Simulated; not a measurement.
# SnCu2MnHgSe, PBE: a self-consistent calculation at fixed positions

Program: an electronic-structure code (development build), plane waves with its own PAW datasets. The cell is a stack of two films. It was generated, and needn't be a real material.

## Input

Lengths are in Å, energies in eV and positions fractional. Keys for the starting density, mixing and convergence are left out.

```yaml
crystal:
  lattice:
    - [4.25421, 0.156159, -0.05671]
    - [2.262343, 3.707456, -0.096661]
    - [-0.099409, -0.13826, 7.692434]
  atoms:
    - { symbol: Sn, position: [0.907718, 0.529516, 0.311183] }
    - { symbol: Cu, position: [0.32147, 0.831918, 0.402939] }
    - { symbol: Cu, position: [0.576786, 0.230915, 0.203176] }
    - { symbol: Mn, position: [0.282122, 0.862618, 0.047634] }
    - { symbol: Hg, position: [0.818365, 0.717021, 0.676926] }
    - { symbol: Se, position: [0.052741, 0.145288, 0.777611] }
kpoints:
  mp_grid: { grid: [5, 5, 3], shift: [0.5, 0.0, 0.5] }
magnetization:
  spin_polarized: false
scf:
  occupations: { method: fermi_dirac }
  lower_state_search: "off"
hamiltonian:
  pseudopotentials: { kind: paw }
  xc: pbe
basis:
  ecutwfc: 420
```

## Result

- Free energy: -42451.3074 eV per cell, -7075.2179 eV per atom (its zero depends on the PAW datasets)
- Energy extrapolated to zero smearing: -42451.1644 eV per cell
- Valence electrons: 103
- k-points at the start of the run: 38
- Spin: not polarised

Electrons near each atom are the smooth valence density's integral over a sphere (radii in Å: Sn 1.40, Cu 1.40, Mn 1.40, Hg 1.40, Se 1.40). The spheres may overlap, only waves up to 11 Å⁻¹ are summed, and the values aren't ionic charges.

| Atom | Electrons |
|---|---|
| Sn 1 | 12.61 |
| Cu 2 | 18.76 |
| Cu 3 | 18.65 |
| Mn 4 | 14.17 |
| Hg 5 | 18.80 |
| Se 6 | 15.32 |

Long-wave Fourier components of the smooth valence density, as its integral over the cell times exp(-iG·r), in electrons:

| h k l | d, Å | Re | Im |
|---|---|---|---|
| 0 0 1 | 7.687 | -6.49 | -12.4 |
| 0 0 2 | 3.843 | -25.7 | -1.28 |
| 1 1 0 | 3.784 | 2.61 | -19.6 |
| 0 1 0 | 3.620 | 12.3 | 12.9 |
| 1 0 0 | 3.550 | 2.06 | -3.92 |
| 1 1 -1 | 3.450 | 1.83 | 17.0 |
| 1 1 1 | 3.343 | 19.3 | -8.62 |
| 0 1 -1 | 3.321 | 12.7 | -19.7 |
| 0 1 1 | 3.232 | 1.30 | -10.9 |
| 1 0 -1 | 3.227 | 3.16 | -30.7 |
| 1 0 1 | 3.219 | -10.7 | 21.1 |
| 1 1 -2 | 2.752 | -8.73 | -18.0 |
| 0 1 -2 | 2.683 | 11.1 | 20.4 |
| 1 1 2 | 2.644 | 32.2 | -4.91 |

This state isn't known to be the ground state.
